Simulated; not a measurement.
# IrNd2As8, a composed functional: a self-consistent calculation at fixed positions

Program: an electronic-structure code (development build), plane waves with its own PAW datasets. The cell is a known structure type with other elements put in, then strained and with its atoms displaced. It was generated, and needn't be a real material.

## Input

Lengths are in Å, energies in eV and positions fractional. Keys for the starting density, mixing and convergence are left out.

```yaml
crystal:
  lattice:
    - [4.452271, -0.010501, 0.093221]
    - [-0.010501, 4.451891, -0.014563]
    - [0.243888, -0.0381, 11.887549]
  atoms:
    - { symbol: Ir, position: [0.093011, 0.037391, 0.500647] }
    - { symbol: Nd, position: [0.001181, 0.024776, 0.798982] }
    - { symbol: Nd, position: [0.018031, 0.924418, 0.184915] }
    - { symbol: As, position: [0.485615, 0.94345, 0.969428] }
    - { symbol: As, position: [0.014285, 0.50106, 0.984179] }
    - { symbol: As, position: [0.047382, 0.519724, 0.624083] }
    - { symbol: As, position: [0.599738, 0.951246, 0.626413] }
    - { symbol: As, position: [0.06492, 0.489614, 0.377483] }
    - { symbol: As, position: [0.515566, 0.030649, 0.393609] }
    - { symbol: As, position: [0.494822, 0.499056, 0.822892] }
    - { symbol: As, position: [0.442417, 0.511724, 0.220641] }
kpoints:
  mp_grid: { grid: [4, 4, 2], shift: [0.5, 0.5, 0.0] }
magnetization:
  spin_polarized: false
scf:
  occupations: { method: methfessel_paxton, width: 0.0846 }
  lower_state_search: "off"
hamiltonian:
  pseudopotentials: { kind: paw }
  xc: { exchange: { rpbe: 0.36, rpw86: 0.64 }, correlation: lyp }
basis:
  ecutwfc: 420
```

## Result

- Free energy: -65736.8302 eV per cell, -5976.0755 eV per atom (its zero depends on the PAW datasets)
- Energy extrapolated to zero smearing: -65736.8247 eV per cell
- Valence electrons: 165
- k-points at the start of the run: 16
- Spin: not polarised

Electrons near each atom are the smooth valence density's integral over a sphere (radii in Å: Ir 1.40, Nd 1.40, As 1.40). The spheres may overlap, only waves up to 11 Å⁻¹ are summed, and the values aren't ionic charges.

| Atom | Electrons |
|---|---|
| Ir 1 | 16.20 |
| Nd 2 | 11.68 |
| Nd 3 | 11.59 |
| As 4 | 13.99 |
| As 5 | 13.95 |
| As 6 | 14.04 |
| As 7 | 14.07 |
| As 8 | 14.14 |
| As 9 | 14.23 |
| As 10 | 14.00 |
| As 11 | 14.14 |

Long-wave Fourier components of the smooth valence density, as its integral over the cell times exp(-iG·r), in electrons:

| h k l | d, Å | Re | Im |
|---|---|---|---|
| 0 0 1 | 11.880 | -11.6 | 4.98 |
| 0 0 2 | 5.940 | 6.20 | 11.2 |
| 0 1 0 | 4.452 | 4.67 | 7.08 |
| 1 0 0 | 4.449 | 7.05 | -15.4 |
| 1 0 1 | 4.225 | -20.9 | 4.11 |
| 0 1 -1 | 4.177 | -14.8 | 3.18 |
| 0 1 1 | 4.160 | -15.2 | 11.3 |
| 1 0 -1 | 4.111 | -1.81 | 3.00 |
| 0 0 3 | 3.960 | 5.24 | 12.6 |
| 1 0 2 | 3.634 | 18.3 | -14.3 |
| 0 1 -2 | 3.573 | 8.11 | 1.95 |
| 0 1 2 | 3.551 | 27.6 | -5.55 |
| 1 0 -2 | 3.492 | 7.67 | 6.46 |
| 1 -1 0 | 3.154 | -14.2 | 15.7 |

This state isn't known to be the ground state.
